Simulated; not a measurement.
# O2Ba4Mn4Mo4, PBE +U: a self-consistent calculation at fixed positions

Program: an electronic-structure code (development build), plane waves with its own PAW datasets. The cell is a known structure type with other elements put in, then strained and with its atoms displaced. It was generated, and needn't be a real material.

## Input

Lengths are in Å, energies in eV and positions fractional. Keys for the starting density, mixing and convergence are left out.

```yaml
crystal:
  lattice:
    - [2.163443, 3.8899, -0.015605]
    - [-2.25452, 3.942484, 0.001035]
    - [-0.069628, -0.035199, 18.503625]
  atoms:
    - { symbol: O, position: [0.329705, 0.341184, 0.745905] }
    - { symbol: O, position: [0.712523, 0.669029, 0.25245] }
    - { symbol: Ba, position: [0.944547, 0.056127, 0.008898] }
    - { symbol: Ba, position: [0.014666, 0.020469, 0.499111] }
    - { symbol: Mn, position: [0.32287, 0.393435, 0.653141], spin: 4.5 }
    - { symbol: Mn, position: [0.667308, 0.655299, 0.13853], spin: 4.5 }
    - { symbol: Mn, position: [0.312509, 0.316172, 0.849826], spin: 4.5 }
    - { symbol: Mn, position: [0.675946, 0.625789, 0.339523], spin: 4.5 }
    - { symbol: Mo, position: [0.407927, 0.265751, 0.39846], spin: 2.0 }
    - { symbol: Mo, position: [0.707537, 0.616867, 0.884474], spin: 2.0 }
    - { symbol: Mo, position: [0.313356, 0.37827, 0.10784], spin: 2.0 }
    - { symbol: Mo, position: [0.659993, 0.721054, 0.609952], spin: 2.0 }
    - { symbol: Ba, position: [0.944895, 0.012459, 0.245907] }
    - { symbol: Ba, position: [0.996773, 0.006302, 0.773234] }
kpoints:
  mp_grid: { grid: [5, 5, 1], shift: [0.5, 0.5, 0.5] }
magnetization:
  spin_polarized: true
scf:
  occupations: { method: fermi_dirac }
hamiltonian:
  pseudopotentials: { kind: paw }
  xc: pbe
  hubbard:
    sites: [{ species: Mn, l: d, u_eff: 4.44 }]
    projectors: all-electron-ortho-atomic
basis:
  ecutwfc: 420
```

## Result

- Free energy: -60331.4338 eV per cell, -4309.3881 eV per atom (its zero depends on the PAW datasets)
- Energy extrapolated to zero smearing: -60331.2517 eV per cell
- Valence electrons: 168
- k-points at the start of the run: 13
- Spin: collinear
- Total spin moment of the cell: about 5.7 μB

Electrons near each atom are the smooth valence density's integral over a sphere (radii in Å: O 0.95, Ba 1.40, Mn 1.40, Mo 1.40). The spheres may overlap, only waves up to 11 Å⁻¹ are summed, and the values aren't ionic charges. The spin moments are the program's own, from other spheres that don't overlap.

| Atom | Electrons | Spin moment, μB |
|---|---|---|
| O 1 | 5.83 | 0.00 |
| O 2 | 5.90 | 0.01 |
| Ba 3 | 7.48 | -0.02 |
| Ba 4 | 7.48 | -0.05 |
| Mn 5 | 14.81 | 3.23 |
| Mn 6 | 14.31 | 3.78 |
| Mn 7 | 14.63 | 3.44 |
| Mn 8 | 15.14 | 3.05 |
| Mo 9 | 12.48 | -2.27 |
| Mo 10 | 12.61 | -1.76 |
| Mo 11 | 12.64 | -1.85 |
| Mo 12 | 12.46 | -2.38 |
| Ba 13 | 7.57 | 0.01 |
| Ba 14 | 7.56 | -0.01 |

Long-wave Fourier components of the smooth valence density, as its integral over the cell times exp(-iG·r), in electrons:

| h k l | d, Å | Re | Im |
|---|---|---|---|
| 0 0 1 | 18.503 | 2.63 | 0.67 |
| 0 0 2 | 9.252 | -18.7 | -0.06 |
| 0 0 3 | 6.168 | -3.60 | -3.23 |
| 0 0 4 | 4.626 | -44.9 | -8.59 |
| 1 1 0 | 3.915 | -24.9 | 1.92 |
| 0 1 0 | 3.886 | -30.9 | -3.16 |
| 1 1 -1 | 3.834 | 19.1 | 0.31 |
| 1 1 1 | 3.828 | -20.2 | -5.54 |
| 1 0 0 | 3.809 | -24.2 | 6.05 |
| 0 1 1 | 3.807 | 12.2 | -2.29 |
| 0 1 -1 | 3.800 | -22.7 | -0.44 |
| 1 0 -1 | 3.737 | -19.4 | -1.04 |
| 1 0 1 | 3.724 | 30.5 | 2.66 |
| 0 0 5 | 3.701 | -5.42 | -8.46 |

This state isn't known to be the ground state.
